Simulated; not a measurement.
# Pd4As4Se4, a composed functional: a self-consistent calculation at fixed positions

Program: an electronic-structure code (development build), plane waves with its own PAW datasets. The cell is a slab in vacuum. It was generated, and needn't be a real material.

## Input

Lengths are in Å, energies in eV and positions fractional. Keys for the starting density, mixing and convergence are left out.

```yaml
crystal:
  lattice:
    - [8.753548, 0.0, 0.0]
    - [0.203671, -6.118292, 0.0]
    - [0.0, 0.0, 13.168023]
  atoms:
    - { symbol: Pd, position: [0.424071, 0.980099, 0.300143], spin: 1.0 }
    - { symbol: Pd, position: [0.1886, 0.503913, 0.125611], spin: 1.0 }
    - { symbol: Pd, position: [0.697415, 0.513968, 0.132277], spin: 1.0 }
    - { symbol: Pd, position: [0.930657, 0.996023, 0.283943], spin: 1.0 }
    - { symbol: As, position: [0.056157, 0.605207, 0.289044] }
    - { symbol: As, position: [0.693008, 0.878694, 0.202911] }
    - { symbol: As, position: [0.074369, 0.120722, 0.124293] }
    - { symbol: As, position: [0.434753, 0.385059, 0.22363] }
    - { symbol: Se, position: [0.815977, 0.396359, 0.28862] }
    - { symbol: Se, position: [0.690131, 0.123991, 0.036061] }
    - { symbol: Se, position: [0.316374, 0.872652, 0.128083] }
    - { symbol: Se, position: [0.940386, 0.615502, 0.032947] }
kpoints:
  mp_grid: { grid: [2, 3, 1], shift: [0.0, 0.0, 0.0] }
magnetization:
  spin_polarized: true
scf:
  occupations: { method: fermi_dirac }
hamiltonian:
  pseudopotentials: { kind: paw }
  xc: { exchange: { slater: 0.52, pbe: 0.48 }, correlation: pbesol }
basis:
  ecutwfc: 420
```

## Result

- Free energy: -68392.0259 eV per cell, -5699.3355 eV per atom (its zero depends on the PAW datasets)
- Energy extrapolated to zero smearing: -68391.8991 eV per cell
- Valence electrons: 196
- k-points at the start of the run: 4
- Spin: collinear, with every site's spin moment under 0.01 μB

Electrons near each atom are the smooth valence density's integral over a sphere (radii in Å: Pd 1.40, As 1.40, Se 1.40). The spheres may overlap, only waves up to 11 Å⁻¹ are summed, and the values aren't ionic charges.

| Atom | Electrons |
|---|---|
| Pd 1 | 17.05 |
| Pd 2 | 17.30 |
| Pd 3 | 17.30 |
| Pd 4 | 17.22 |
| As 5 | 13.81 |
| As 6 | 13.89 |
| As 7 | 13.71 |
| As 8 | 13.68 |
| Se 9 | 14.97 |
| Se 10 | 14.70 |
| Se 11 | 14.87 |
| Se 12 | 14.78 |

Long-wave Fourier components of the smooth valence density, as the integral over the cell of the density times exp(-iG·r), in electrons:

| h k l | d, Å | Re | Im |
|---|---|---|---|
| 0 0 1 | 13.168 | 66.2 | -145 |
| 1 0 0 | 8.749 | 17.7 | 15.8 |
| 1 0 1 | 7.287 | 12.7 | -1.98 |
| 1 0 -1 | 7.287 | 1.06 | 14.6 |
| 0 0 2 | 6.584 | -52.6 | -55.3 |
| 0 1 0 | 6.118 | -3.24 | 4.58 |
| 0 1 1 | 5.549 | -6.45 | 2.21 |
| 0 1 -1 | 5.549 | -13.9 | 1.72 |
| 1 0 2 | 5.261 | -2.18 | 5.59 |
| 1 0 -2 | 5.261 | 13.5 | 0.23 |
| 1 1 0 | 5.094 | -8.31 | 4.94 |
| 1 -1 0 | 4.937 | -26.5 | -9.60 |
| 1 1 1 | 4.751 | -4.55 | 8.33 |
| 1 1 -1 | 4.751 | -0.82 | 1.55 |

This state isn't known to be the ground state.
